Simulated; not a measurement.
# Cu2Ga2Mg2, PBE: a self-consistent calculation at fixed positions

Program: an electronic-structure code (development build), plane waves with its own PAW datasets. The cell is a known structure type with other elements put in, then strained and with its atoms displaced. It was generated, and needn't be a real material.

## Input

Lengths are in Å, energies in eV and positions fractional. Keys for the starting density, mixing and convergence are left out.

```yaml
crystal:
  lattice:
    - [3.933607, -0.014854, -0.007535]
    - [-0.014854, 3.919956, -0.00622]
    - [-0.011866, -0.009796, 6.169114]
  atoms:
    - { symbol: Cu, position: [0.987517, 0.000651, 0.001233] }
    - { symbol: Cu, position: [0.5073, 0.496927, 0.007842] }
    - { symbol: Ga, position: [0.495648, 0.000536, 0.670235] }
    - { symbol: Ga, position: [0.001525, 0.518112, 0.335936] }
    - { symbol: Mg, position: [0.515305, 0.00622, 0.243792] }
    - { symbol: Mg, position: [0.993264, 0.492748, 0.748065] }
kpoints:
  mp_grid: { grid: [5, 5, 3], shift: [0.5, 0.5, 0.5] }
magnetization:
  spin_polarized: false
scf:
  occupations: { method: fermi_dirac }
  lower_state_search: "off"
hamiltonian:
  pseudopotentials: { kind: paw }
  xc: pbe
basis:
  ecutwfc: 420
```

## Result

- Free energy: -24663.4209 eV per cell, -4110.5701 eV per atom (its zero depends on the PAW datasets)
- Energy extrapolated to zero smearing: -24663.3775 eV per cell
- Valence electrons: 84
- k-points at the start of the run: 38
- Spin: not polarised

Electrons near each atom are the smooth valence density's integral over a sphere (radii in Å: Cu 1.40, Ga 1.40, Mg 1.40). The spheres may overlap, only waves up to 11 Å⁻¹ are summed, and the values aren't ionic charges.

| Atom | Electrons |
|---|---|
| Cu 1 | 18.65 |
| Cu 2 | 18.64 |
| Ga 3 | 11.94 |
| Ga 4 | 11.95 |
| Mg 5 | 9.33 |
| Mg 6 | 9.31 |

Long-wave Fourier components of the smooth valence density, as its integral over the cell times exp(-iG·r), in electrons:

| h k l | d, Å | Re | Im |
|---|---|---|---|
| 0 0 1 | 6.169 | 24.0 | -0.78 |
| 1 0 0 | 3.933 | 0.00 | 2.73 |
| 0 1 0 | 3.920 | 0.07 | 0.08 |
| 1 0 -1 | 3.322 | -1.32 | 3.24 |
| 0 1 -1 | 3.313 | -0.30 | -3.24 |
| 1 0 1 | 3.311 | -0.12 | 0.96 |
| 0 1 1 | 3.304 | 1.69 | 1.42 |
| 0 0 2 | 3.084 | 5.83 | -2.07 |
| 1 -1 0 | 2.787 | -2.99 | -0.51 |
| 1 1 0 | 2.766 | -2.84 | 1.85 |
| 1 -1 -1 | 2.540 | 34.7 | 1.78 |
| 1 -1 1 | 2.539 | 34.3 | -0.17 |
| 1 1 -1 | 2.529 | 32.0 | 1.27 |
| 1 1 1 | 2.519 | 36.9 | -0.75 |

This state isn't known to be the ground state.
